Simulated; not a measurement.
# YSbNi, PBE: a self-consistent calculation at fixed positions

Program: an electronic-structure code (development build), plane waves with its own PAW datasets. The cell is strained, with displaced atoms. It was generated, and needn't be a real material.

## Input

Lengths are in Å, energies in eV and positions fractional. Keys for the starting density, mixing and convergence are left out.

```yaml
crystal:
  lattice:
    - [-0.009395, 3.183586, 3.237629]
    - [3.136777, 0.075875, 3.152359]
    - [3.115494, 3.077034, 0.097158]
  atoms:
    - { symbol: "Y", position: [0.488461, 0.51214, 0.50192] }
    - { symbol: Sb, position: [0.997202, 0.9816, 0.018666] }
    - { symbol: Ni, position: [0.246368, 0.243708, 0.2431] }
kpoints:
  mp_grid: { grid: [5, 5, 5], shift: [0.5, 0.5, 0.0] }
magnetization:
  spin_polarized: false
scf:
  occupations: { method: fermi_dirac, width: 0.0358 }
  lower_state_search: "off"
hamiltonian:
  pseudopotentials: { kind: paw }
  xc: pbe
basis:
  ecutwfc: 420
```

## Result

- Free energy: -16175.4233 eV per cell, -5391.8078 eV per atom (its zero depends on the PAW datasets)
- Energy extrapolated to zero smearing: -16175.4233 eV per cell
- Valence electrons: 44
- k-points at the start of the run: 63
- Spin: not polarised

Electrons near each atom are the smooth valence density's integral over a sphere (radii in Å: Y 1.40, Sb 1.40, Ni 1.38). The spheres may overlap, only waves up to 11 Å⁻¹ are summed, and the values aren't ionic charges.

| Atom | Electrons |
|---|---|
| Y 1 | 9.11 |
| Sb 2 | 13.32 |
| Ni 3 | 17.89 |

Long-wave Fourier components of the smooth valence density, as the integral over the cell of the density times exp(-iG·r), in electrons:

| h k l | d, Å | Re | Im |
|---|---|---|---|
| 1 0 0 | 3.683 | 4.20 | -15.2 |
| 1 1 1 | 3.668 | 2.27 | 15.1 |
| 0 1 0 | 3.551 | 4.36 | -13.0 |
| 0 0 1 | 3.518 | 4.38 | -15.8 |
| 1 1 0 | 3.142 | 0.78 | 0.34 |
| 0 1 1 | 3.131 | 0.83 | -1.67 |
| 1 0 1 | 3.088 | 0.67 | -1.50 |
| 2 1 1 | 2.270 | 21.8 | 1.91 |
| 1 2 1 | 2.223 | 21.2 | 2.20 |
| 1 0 -1 | 2.213 | 21.2 | 0.92 |
| 1 -1 0 | 2.210 | 21.2 | -0.34 |
| 1 1 2 | 2.188 | 20.9 | 0.94 |
| 0 1 -1 | 2.141 | 20.4 | 1.20 |
| 2 2 1 | 1.923 | 4.55 | -9.04 |

This state isn't known to be the ground state. Spin polarisation was switched off, and a magnetic state may lie much lower.
